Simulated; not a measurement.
# Pd2Ta, a composed functional: a self-consistent calculation at fixed positions

Program: an electronic-structure code (development build), plane waves with its own PAW datasets. The cell is strained, with displaced atoms. It was generated, and needn't be a real material.

## Input

Lengths are in Å, energies in eV and positions fractional. Keys for the starting density, mixing and convergence are left out.

```yaml
crystal:
  lattice:
    - [0.001524, 0.000409, 3.776261]
    - [2.885033, -0.000976, 0.001165]
    - [1.44034, 4.1811, -1.887095]
  atoms:
    - { symbol: Pd, position: [0.348756, 0.649627, 0.687722] }
    - { symbol: Pd, position: [0.670971, 0.308968, 0.323685] }
    - { symbol: Ta, position: [0.002113, 0.971205, 0.000814] }
kpoints:
  mp_grid: { grid: [5, 7, 4], shift: [0.5, 0.5, 0.5] }
magnetization:
  spin_polarized: false
scf:
  occupations: { method: fermi_dirac }
  lower_state_search: "off"
hamiltonian:
  pseudopotentials: { kind: paw }
  xc: { exchange: r2scan, correlation: pbe }
basis:
  ecutwfc: 500
```

## Result

- Free energy: -23914.0130 eV per cell, -7971.3377 eV per atom (its zero depends on the PAW datasets)
- Energy extrapolated to zero smearing: -23913.9835 eV per cell
- Valence electrons: 49
- k-points at the start of the run: 70
- Spin: not polarised

Electrons near each atom are the smooth valence density's integral over a sphere (radii in Å: Pd 1.40, Ta 1.40). The spheres may overlap, only waves up to 11 Å⁻¹ are summed, and the values aren't ionic charges.

| Atom | Electrons |
|---|---|
| Pd 1 | 17.63 |
| Pd 2 | 17.61 |
| Ta 3 | 11.27 |

Long-wave Fourier components of the smooth valence density, as the integral over the cell of the density times exp(-iG·r), in electrons:

| h k l | d, Å | Re | Im |
|---|---|---|---|
| 0 0 1 | 4.182 | -2.89 | 0.38 |
| 1 0 0 | 3.442 | -6.04 | 0.75 |
| 1 0 -1 | 3.441 | -6.64 | 0.31 |
| 0 1 0 | 2.728 | -4.61 | -0.31 |
| 0 1 1 | 2.727 | -7.21 | -0.21 |
| 1 1 0 | 2.293 | 22.0 | 1.94 |
| 1 -1 -1 | 2.292 | 21.8 | -3.58 |
| 1 0 1 | 2.243 | 21.4 | -1.76 |
| 1 0 -2 | 2.243 | 21.4 | 0.15 |
| 0 0 2 | 2.091 | -6.61 | 0.71 |
| 1 1 -1 | 2.011 | -3.49 | -0.12 |
| 1 1 1 | 2.010 | -1.95 | 0.39 |
| 1 -1 0 | 2.010 | -3.75 | 0.72 |
| 1 -1 -2 | 2.009 | -1.56 | -0.03 |

This state isn't known to be the ground state.
